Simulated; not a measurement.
# LaB2Co2, PBE: a self-consistent calculation at fixed positions

Program: an electronic-structure code (development build), plane waves with its own PAW datasets. The cell is a known structure type with other elements put in, then strained and with its atoms displaced. It was generated, and needn't be a real material.

## Input

Lengths are in Å, energies in eV and positions fractional. Keys for the starting density, mixing and convergence are left out.

```yaml
crystal:
  lattice:
    - [-0.051638, 3.69494, 0.004301]
    - [3.679704, -0.051638, -0.075918]
    - [1.909261, 1.816257, -4.535728]
  atoms:
    - { symbol: La, position: [0.000246, 0.984731, 0.026177] }
    - { symbol: B, position: [0.357687, 0.365652, 0.24342] }
    - { symbol: B, position: [0.621909, 0.638129, 0.770291] }
    - { symbol: Co, position: [0.7814, 0.258742, 0.509762] }
    - { symbol: Co, position: [0.241598, 0.769516, 0.474437] }
kpoints:
  mp_grid: { grid: [5, 5, 4], shift: [0.5, 0.0, 0.5] }
magnetization:
  spin_polarized: false
scf:
  occupations: { method: fermi_dirac }
  lower_state_search: "off"
hamiltonian:
  pseudopotentials: { kind: paw }
  xc: pbe
basis:
  ecutwfc: 420
```

## Result

- Free energy: -16814.9163 eV per cell, -3362.9833 eV per atom (its zero depends on the PAW datasets)
- Energy extrapolated to zero smearing: -16814.8710 eV per cell
- Valence electrons: 51
- k-points at the start of the run: 50
- Spin: not polarised

Electrons near each atom are the smooth valence density's integral over a sphere (radii in Å: La 1.40, B 1.15, Co 1.39). The spheres may overlap, only waves up to 11 Å⁻¹ are summed, and the values aren't ionic charges.

| Atom | Electrons |
|---|---|
| La 1 | 8.53 |
| B 2 | 2.90 |
| B 3 | 2.74 |
| Co 4 | 17.15 |
| Co 5 | 17.18 |

Long-wave Fourier components of the smooth valence density, as its integral over the cell times exp(-iG·r), in electrons:

| h k l | d, Å | Re | Im |
|---|---|---|---|
| 0 0 1 | 4.497 | -22.2 | -2.62 |
| 0 1 1 | 3.454 | 4.42 | -0.27 |
| 1 0 0 | 3.419 | 6.11 | -0.41 |
| 1 0 1 | 3.415 | -4.03 | -0.74 |
| 0 1 0 | 3.354 | 3.65 | 0.40 |
| 1 -1 0 | 2.643 | -17.9 | -0.51 |
| 1 1 1 | 2.570 | -17.5 | 2.35 |
| 0 1 2 | 2.372 | -0.85 | -0.66 |
| 1 0 -1 | 2.329 | 3.07 | 0.52 |
| 1 0 2 | 2.326 | 10.4 | -0.54 |
| 1 -1 -1 | 2.310 | 23.8 | -0.53 |
| 0 1 -1 | 2.277 | 0.10 | 1.00 |
| 1 1 2 | 2.259 | 22.5 | -1.74 |
| 0 0 2 | 2.248 | 20.8 | 1.51 |

This state isn't known to be the ground state.
